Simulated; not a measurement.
# Pd2Si2La, a composed functional: a self-consistent calculation at fixed positions

Program: an electronic-structure code (development build), plane waves with its own PAW datasets. The cell is strained, with displaced atoms. It was generated, and needn't be a real material.

## Input

Lengths are in Å, energies in eV and positions fractional. Keys for the starting density, mixing and convergence are left out.

```yaml
crystal:
  lattice:
    - [-0.00148, 4.200972, 0.017826]
    - [4.198611, -0.00148, -0.013097]
    - [2.113717, 2.079125, -4.897358]
  atoms:
    - { symbol: Pd, position: [0.750969, 0.245668, 0.50399] }
    - { symbol: Pd, position: [0.23248, 0.764344, 0.497517] }
    - { symbol: Si, position: [0.355341, 0.366779, 0.253277] }
    - { symbol: Si, position: [0.622401, 0.620705, 0.74466] }
    - { symbol: La, position: [0.005617, 0.019702, 0.99075] }
kpoints:
  mp_grid: { grid: [3, 3, 3], shift: [0, 0, 0] }
magnetization:
  spin_polarized: false
scf:
  occupations: { method: cold, width: 0.0381 }
hamiltonian:
  pseudopotentials: { kind: paw }
  xc: { preset: r2scan0, exx: 0.352 }
basis:
  ecutwfc: 500
```

## Result

The hybrid ran on the mesh above. Its free energy and density were then corrected to a 5×5×4 mesh, by adding the change that an r2SCAN run showed between the two meshes.

- Free energy: -21515.5801 eV per cell, -4303.1160 eV per atom (its zero depends on the PAW datasets)
- Valence electrons: 55
- k-points at the start of the run: 14
- Spin: not polarised

Electrons near each atom are the smooth valence density's integral over a sphere (radii in Å: Pd 1.40, Si 1.40, La 1.40). The spheres may overlap, only waves up to 11 Å⁻¹ are summed, and the values aren't ionic charges.

| Atom | Electrons |
|---|---|
| Pd 1 | 17.74 |
| Pd 2 | 17.75 |
| Si 3 | 3.71 |
| Si 4 | 3.73 |
| La 5 | 8.19 |

Long-wave Fourier components of the smooth valence density, as the integral over the cell of the density times exp(-iG·r), in electrons:

| h k l | d, Å | Re | Im |
|---|---|---|---|
| 0 0 1 | 4.899 | -23.2 | 0.57 |
| 1 0 0 | 3.873 | 4.81 | -0.30 |
| 0 1 1 | 3.868 | 2.02 | -0.47 |
| 0 1 0 | 3.851 | 4.64 | -0.86 |
| 1 0 1 | 3.849 | 0.81 | -0.19 |
| 1 -1 0 | 2.971 | -17.1 | -1.54 |
| 1 1 1 | 2.969 | -17.4 | -0.49 |
| 1 0 -1 | 2.589 | 3.07 | -0.25 |
| 0 1 2 | 2.586 | 4.18 | 0.01 |
| 0 1 -1 | 2.570 | 2.07 | -0.44 |
| 1 0 2 | 2.568 | 5.69 | 0.38 |
| 1 -1 -1 | 2.552 | 22.8 | 1.86 |
| 1 1 0 | 2.541 | 22.8 | -0.04 |
| 1 1 2 | 2.537 | 22.8 | 0.10 |

This state isn't known to be the ground state.
